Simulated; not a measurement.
# CuO6TeBa2, RPBE: a self-consistent calculation at fixed positions

Program: an electronic-structure code (development build), plane waves with its own PAW datasets. The cell matches entry 1521262 of the Crystallography Open Database, at 1.031 times its volume per atom.

## Input

Lengths are in Å, energies in eV and positions fractional. Keys for the starting density, mixing and convergence are left out.

```yaml
crystal:
  lattice:
    - [-2.82344882, 2.82344882, 4.36504996]
    - [2.82344882, -2.82344882, 4.36504996]
    - [2.82344882, 2.82344882, -4.36504996]
  atoms:
    - { symbol: Cu, position: [0.0, 0.0, 0.0] }
    - { symbol: O, position: [0.244, 0.263, 0.507] }
    - { symbol: O, position: [0.263, 0.756, 0.019] }
    - { symbol: O, position: [0.756, 0.737, 0.493] }
    - { symbol: O, position: [0.737, 0.244, 0.981] }
    - { symbol: Te, position: [0.5, 0.5, 0.0] }
    - { symbol: O, position: [0.281, 0.281, 0.0] }
    - { symbol: O, position: [0.719, 0.719, 0.0] }
    - { symbol: Ba, position: [0.75, 0.25, 0.5] }
    - { symbol: Ba, position: [0.25, 0.75, 0.5] }
kpoints:
  mp_grid: { grid: [4, 4, 5], shift: [0.5, 0.5, 0.0] }
magnetization:
  spin_polarized: false
scf:
  occupations: { method: fermi_dirac }
  lower_state_search: "off"
hamiltonian:
  pseudopotentials: { kind: paw }
  xc: rpbe
basis:
  ecutwfc: 420
```

## Result

- Free energy: -28954.6843 eV per cell, -2895.4684 eV per atom (its zero depends on the PAW datasets)
- Energy extrapolated to zero smearing: -28954.6317 eV per cell
- Valence electrons: 91
- k-points at the start of the run: 40
- Spin: not polarised

Electrons near each atom are the smooth valence density's integral over a sphere (radii in Å: Cu 1.40, O 0.95, Te 1.40, Ba 1.40). The spheres may overlap, only waves up to 11 Å⁻¹ are summed, and the values aren't ionic charges.

| Atom | Electrons |
|---|---|
| Cu 1 | 18.57 |
| O 2 | 5.71 |
| O 3 | 5.71 |
| O 4 | 5.71 |
| O 5 | 5.71 |
| Te 6 | 15.18 |
| O 7 | 5.73 |
| O 8 | 5.73 |
| Ba 9 | 7.40 |
| Ba 10 | 7.40 |

Long-wave Fourier components of the smooth valence density, as its integral over the cell times exp(-iG·r), in electrons:

| h k l | d, Å | Re | Im |
|---|---|---|---|
| 0 1 0 | 4.742 | 1.91 | 0.00 |
| 0 1 -1 | 4.742 | 1.91 | 0.00 |
| 1 0 0 | 4.742 | 1.91 | 0.00 |
| 1 0 -1 | 4.742 | 1.91 | 0.00 |
| 1 1 -1 | 4.365 | 28.0 | 0.00 |
| 0 0 1 | 3.993 | 26.9 | 0.00 |
| 1 -1 0 | 3.993 | 26.9 | 0.00 |
| 2 0 -1 | 2.946 | 21.6 | 0.00 |
| 0 2 -1 | 2.946 | 21.6 | 0.00 |
| 1 1 0 | 2.946 | 21.6 | 0.00 |
| 1 1 -2 | 2.946 | 21.6 | 0.00 |
| 1 -1 1 | 2.823 | 20.3 | 0.00 |
| 1 -1 -1 | 2.823 | 20.3 | 0.00 |
| 2 1 -2 | 2.587 | 9.57 | 0.00 |

This state isn't known to be the ground state.
